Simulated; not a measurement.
# V2Cl2O2, LC-ωPBE: a self-consistent calculation at fixed positions

Program: an electronic-structure code (development build), plane waves with its own PAW datasets. The cell matches entry 2106692 of the Crystallography Open Database, at 1.040 times its volume per atom.

## Input

Lengths are in Å, energies in eV and positions fractional. Keys for the starting density, mixing and convergence are left out.

```yaml
crystal:
  lattice:
    - [3.829976, 0.0, 0.0]
    - [0.0, 3.343629, 0.0]
    - [0.0, 0.0, 8.014579]
  atoms:
    - { symbol: V, position: [0.0, 0.5, 0.1148], spin: 2.0 }
    - { symbol: V, position: [0.5, 0.0, 0.8852], spin: 2.0 }
    - { symbol: Cl, position: [0.0, 0.0, 0.3279], spin: 0.0 }
    - { symbol: Cl, position: [0.5, 0.5, 0.6721], spin: 0.0 }
    - { symbol: O, position: [0.0, 0.0, 0.9542], spin: 0.0 }
    - { symbol: O, position: [0.5, 0.5, 0.0458], spin: 0.0 }
kpoints:
  mp_grid: { grid: [5, 5, 3], shift: [0, 0, 0] }
magnetization:
  spin_polarized: true
scf:
  occupations: { method: fermi_dirac }
hamiltonian:
  pseudopotentials: { kind: paw }
  xc: lc_wpbe
basis:
  ecutwfc: 420
```

## Result

- Free energy: -9131.3821 eV per cell, -1521.8970 eV per atom (its zero depends on the PAW datasets)
- Energy extrapolated to zero smearing: -9131.3821 eV per cell
- Valence electrons: 52
- k-points at the start of the run: 18
- Spin: collinear
- Total spin moment of the cell: about 4.0 μB

Electrons near each atom are the smooth valence density's integral over a sphere (radii in Å: V 1.40, Cl 1.28, O 0.95). The spheres may overlap, only waves up to 11 Å⁻¹ are summed, and the values aren't ionic charges. The spin moments are the program's own, from other spheres that don't overlap.

| Atom | Electrons | Spin moment, μB |
|---|---|---|
| V 1 | 12.33 | 1.56 |
| V 2 | 12.33 | 1.56 |
| Cl 3 | 6.30 | 0.00 |
| Cl 4 | 6.30 | 0.00 |
| O 5 | 5.79 | 0.01 |
| O 6 | 5.79 | 0.01 |

Long-wave Fourier components of the smooth valence density, as its integral over the cell times exp(-iG·r), in electrons:

| h k l | d, Å | Re | Im |
|---|---|---|---|
| 0 0 1 | 8.015 | 23.0 | 0.00 |
| 0 0 2 | 4.007 | 5.80 | 0.00 |
| 1 0 1 | 3.456 | 0.00 | -16.4 |
| 1 0 -1 | 3.456 | 0.00 | 16.4 |
| 0 1 1 | 3.086 | 0.00 | 6.97 |
| 0 1 -1 | 3.086 | 0.00 | -6.97 |
| 1 0 2 | 2.769 | 0.00 | -5.66 |
| 1 0 -2 | 2.769 | 0.00 | 5.66 |
| 0 0 3 | 2.671 | 2.83 | 0.00 |
| 0 1 2 | 2.567 | 0.00 | 23.2 |
| 0 1 -2 | 2.567 | 0.00 | -23.2 |
| 1 1 0 | 2.519 | -1.15 | 0.00 |
| 1 -1 0 | 2.519 | -1.15 | 0.00 |
| 1 1 1 | 2.403 | -5.19 | 0.00 |

This state isn't known to be the ground state. A hybrid can settle in a wrong state on a partly filled d or f shell, so these values are doubtful.
